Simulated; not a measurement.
# SmMgC2O6PtSe2, revPBE: a self-consistent calculation at fixed positions

Program: an electronic-structure code (development build), plane waves with its own PAW datasets. The cell is a stack of two films. It was generated, and needn't be a real material.

## Input

Lengths are in Å, energies in eV and positions fractional. Keys for the starting density, mixing and convergence are left out.

```yaml
crystal:
  lattice:
    - [4.245484, -0.022098, 0.062159]
    - [-2.141879, 3.705405, -0.060447]
    - [0.164545, -0.089766, 11.345998]
  atoms:
    - { symbol: Sm, position: [0.325241, 0.644874, 0.374335] }
    - { symbol: Mg, position: [0.993512, 0.972317, 0.068542] }
    - { symbol: C, position: [0.663276, 0.310933, 0.208784] }
    - { symbol: C, position: [0.998599, 0.976733, 0.541339] }
    - { symbol: O, position: [0.910881, 0.278062, 0.20973] }
    - { symbol: O, position: [0.697412, 0.595058, 0.212792] }
    - { symbol: O, position: [0.379627, 0.065859, 0.209012] }
    - { symbol: O, position: [0.746412, 0.014502, 0.53807] }
    - { symbol: O, position: [0.955087, 0.688905, 0.540689] }
    - { symbol: O, position: [0.280788, 0.232146, 0.538141] }
    - { symbol: Pt, position: [0.535936, 0.016474, 0.918576] }
    - { symbol: Se, position: [0.212278, 0.357749, 0.656531] }
    - { symbol: Se, position: [0.874278, 0.679387, 0.829223] }
kpoints:
  mp_grid: { grid: [5, 5, 2], shift: [0.5, 0.0, 0.0] }
magnetization:
  spin_polarized: false
scf:
  occupations: { method: cold, width: 0.1071 }
  lower_state_search: "off"
hamiltonian:
  pseudopotentials: { kind: paw }
  xc: revpbe
basis:
  ecutwfc: 420
```

## Result

- Free energy: -37555.9759 eV per cell, -2888.9212 eV per atom (its zero depends on the PAW datasets)
- Energy extrapolated to zero smearing: -37555.9846 eV per cell
- Valence electrons: 120
- k-points at the start of the run: 26
- Spin: not polarised

Electrons near each atom are the smooth valence density's integral over a sphere (radii in Å: Sm 1.40, Mg 1.40, C 1.06, O 0.95, Pt 1.40, Se 1.40). The spheres may overlap, only waves up to 11 Å⁻¹ are summed, and the values aren't ionic charges.

| Atom | Electrons |
|---|---|
| Sm 1 | 13.71 |
| Mg 2 | 9.00 |
| C 3 | 8.21 |
| C 4 | 8.13 |
| O 5 | 6.31 |
| O 6 | 6.28 |
| O 7 | 6.31 |
| O 8 | 6.24 |
| O 9 | 6.24 |
| O 10 | 6.67 |
| Pt 11 | 16.89 |
| Se 12 | 16.65 |
| Se 13 | 14.85 |

Long-wave Fourier components of the smooth valence density, as its integral over the cell times exp(-iG·r), in electrons:

| h k l | d, Å | Re | Im |
|---|---|---|---|
| 0 0 1 | 11.341 | -3.33 | 4.77 |
| 0 0 2 | 5.671 | 0.43 | -0.71 |
| 0 0 3 | 3.780 | -15.1 | 24.6 |
| 1 -1 0 | 3.696 | 5.24 | 0.52 |
| 0 1 0 | 3.694 | 5.94 | 3.11 |
| 1 0 0 | 3.664 | 5.74 | -1.53 |
| 1 -1 1 | 3.549 | -7.18 | -8.79 |
| 0 1 -1 | 3.529 | 18.5 | 3.94 |
| 1 0 1 | 3.505 | -4.52 | 26.6 |
| 0 1 1 | 3.496 | 16.6 | 2.69 |
| 1 -1 -1 | 3.480 | -11.6 | -23.6 |
| 1 0 -1 | 3.469 | -4.29 | 11.5 |
| 1 -1 2 | 3.144 | 4.19 | -17.6 |
| 0 1 -2 | 3.118 | 46.2 | 3.85 |

This state isn't known to be the ground state.
